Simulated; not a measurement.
# N3O6CdCs, PBE: a self-consistent calculation at fixed positions

Program: an electronic-structure code (development build), plane waves with its own PAW datasets. The cell is a crystal's, with a point defect. It was generated, and needn't be a real material.

## Input

Lengths are in Å, energies in eV and positions fractional. Keys for the starting density, mixing and convergence are left out.

```yaml
crystal:
  lattice:
    - [4.089909, 2.227647, 3.300252]
    - [-4.041392, 2.10786, 3.32567]
    - [-0.07948, -4.155951, 3.185303]
  atoms:
    - { symbol: "N", position: [0.048404, 0.096878, 0.479541] }
    - { symbol: O, position: [0.482892, 0.047469, 0.086023] }
    - { symbol: "N", position: [0.098151, 0.482303, 0.048505] }
    - { symbol: O, position: [0.875683, 0.004339, 0.611383] }
    - { symbol: O, position: [0.607585, 0.870968, 0.005835] }
    - { symbol: O, position: [0.004263, 0.609756, 0.869018] }
    - { symbol: Cd, position: [0.020413, 0.025923, 0.021191] }
    - { symbol: "N", position: [0.252367, 0.079899, 0.561511] }
    - { symbol: O, position: [0.573499, 0.24382, 0.07323] }
    - { symbol: O, position: [0.083743, 0.568156, 0.256057] }
    - { symbol: Cs, position: [0.545225, 0.554542, 0.564009] }
kpoints:
  mp_grid: { grid: [3, 3, 4], shift: [0.5, 0.5, 0.5] }
magnetization:
  spin_polarized: false
scf:
  occupations: { method: fermi_dirac, width: 0.0324 }
hamiltonian:
  pseudopotentials: { kind: paw }
  xc: pbe
basis:
  ecutwfc: 420
```

## Result

- Free energy: -18468.1095 eV per cell, -1678.9190 eV per atom (its zero depends on the PAW datasets)
- Energy extrapolated to zero smearing: -18468.1051 eV per cell
- Valence electrons: 80
- k-points at the start of the run: 18
- Spin: not polarised

Electrons near each atom are the smooth valence density's integral over a sphere (radii in Å: N 1.02, O 0.95, Cd 1.40, Cs 1.40). The spheres may overlap, only waves up to 11 Å⁻¹ are summed, and the values aren't ionic charges.

| Atom | Electrons |
|---|---|
| N 1 | 5.90 |
| O 2 | 6.31 |
| N 3 | 6.02 |
| O 4 | 5.94 |
| O 5 | 5.78 |
| O 6 | 5.88 |
| Cd 7 | 18.50 |
| N 8 | 5.17 |
| O 9 | 6.06 |
| O 10 | 5.99 |
| Cs 11 | 6.70 |

Long-wave Fourier components of the smooth valence density, as its integral over the cell times exp(-iG·r), in electrons:

| h k l | d, Å | Re | Im |
|---|---|---|---|
| 1 0 0 | 5.703 | 18.5 | -2.47 |
| 0 1 0 | 5.625 | 19.8 | -3.24 |
| 0 0 1 | 5.220 | 21.1 | -3.24 |
| 1 -1 0 | 4.064 | 10.5 | 0.75 |
| 0 1 1 | 3.975 | 6.95 | 0.39 |
| 1 1 0 | 3.948 | 4.98 | 3.82 |
| 1 0 1 | 3.916 | 3.34 | 2.53 |
| 1 0 -1 | 3.788 | 11.1 | 0.45 |
| 0 1 -1 | 3.693 | 13.7 | -0.97 |
| 1 1 1 | 3.268 | -0.37 | 11.0 |
| 1 -1 -1 | 3.254 | -6.30 | -7.90 |
| 1 -1 1 | 3.162 | -6.30 | 6.45 |
| 1 1 -1 | 3.041 | -6.07 | 4.63 |
| 2 0 0 | 2.851 | 28.6 | -15.3 |

This state isn't known to be the ground state.
